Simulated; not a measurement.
# Ti4O6, a composed functional: a self-consistent calculation at fixed positions

Program: an electronic-structure code (development build), plane waves with its own PAW datasets. The cell is strained, with displaced atoms. It was generated, and needn't be a real material.

## Input

Lengths are in Å, energies in eV and positions fractional. Keys for the starting density, mixing and convergence are left out.

```yaml
crystal:
  lattice:
    - [5.29984577, 0.03085724, 0.00272523]
    - [2.92550966, 4.6901315, -0.05272427]
    - [2.91094851, 1.61881749, 4.18379677]
  atoms:
    - { symbol: Ti, position: [0.09711914, 0.10050654, 0.09826024] }
    - { symbol: Ti, position: [0.39215749, 0.36891744, 0.43250974] }
    - { symbol: Ti, position: [0.90000144, 0.89218645, 0.91976082] }
    - { symbol: Ti, position: [0.61145115, 0.58003698, 0.60792333] }
    - { symbol: O, position: [0.7075876, 0.79179175, 0.25392957] }
    - { symbol: O, position: [0.25295387, 0.69575831, 0.78672296] }
    - { symbol: O, position: [0.81114689, 0.24823489, 0.68997975] }
    - { symbol: O, position: [0.3114262, 0.20009989, 0.75130984] }
    - { symbol: O, position: [0.75299165, 0.32368436, 0.20219862] }
    - { symbol: O, position: [0.19898404, 0.74220594, 0.30229735] }
kpoints:
  mp_grid: { grid: [3, 3, 3], shift: [0, 0, 0] }
magnetization:
  spin_polarized: false
scf:
  occupations: { method: gaussian, width: 0.1144 }
hamiltonian:
  pseudopotentials: { kind: paw }
  xc:
    exchange: pbe
    correlation: pbe
    exx: [{ coeff: 0.348, omega: 1.076 }, { coeff: 0.07 }]
basis:
  ecutwfc: 420
```

## Result

The hybrid ran on the mesh above. Its free energy and density were then corrected to a 4×4×4 mesh, by adding the change that a PBE run showed between the two meshes.

- Free energy: -13382.9206 eV per cell, -1338.2921 eV per atom (its zero depends on the PAW datasets)
- Valence electrons: 84
- k-points at the start of the run: 14
- Spin: not polarised

Electrons near each atom are the smooth valence density's integral over a sphere (radii in Å: Ti 1.40, O 0.95). The spheres may overlap, only waves up to 11 Å⁻¹ are summed, and the values aren't ionic charges.

| Atom | Electrons |
|---|---|
| Ti 1 | 15.23 |
| Ti 2 | 15.68 |
| Ti 3 | 15.53 |
| Ti 4 | 15.69 |
| O 5 | 6.55 |
| O 6 | 6.41 |
| O 7 | 6.35 |
| O 8 | 6.83 |
| O 9 | 6.32 |
| O 10 | 6.13 |

Long-wave Fourier components of the smooth valence density, as its integral over the cell times exp(-iG·r), in electrons:

| h k l | d, Å | Re | Im |
|---|---|---|---|
| 1 1 1 | 4.484 | -0.36 | 0.33 |
| 0 1 0 | 4.383 | -1.07 | -1.59 |
| 0 0 1 | 4.201 | -0.94 | 1.01 |
| 1 0 0 | 4.173 | 1.06 | 0.35 |
| 0 1 1 | 3.752 | 21.1 | 0.86 |
| 1 1 0 | 3.721 | 17.5 | 0.27 |
| 1 0 1 | 3.712 | 21.1 | -1.51 |
| 1 2 1 | 2.763 | -29.1 | -0.56 |
| 1 1 2 | 2.667 | -27.7 | 0.98 |
| 2 1 1 | 2.642 | -28.6 | 0.48 |
| 0 1 -1 | 2.614 | 16.6 | 3.74 |
| 1 -1 0 | 2.611 | 17.6 | -2.85 |
| 1 0 -1 | 2.535 | 16.2 | 2.69 |
| 1 2 2 | 2.330 | 1.80 | 0.92 |

This state isn't known to be the ground state.
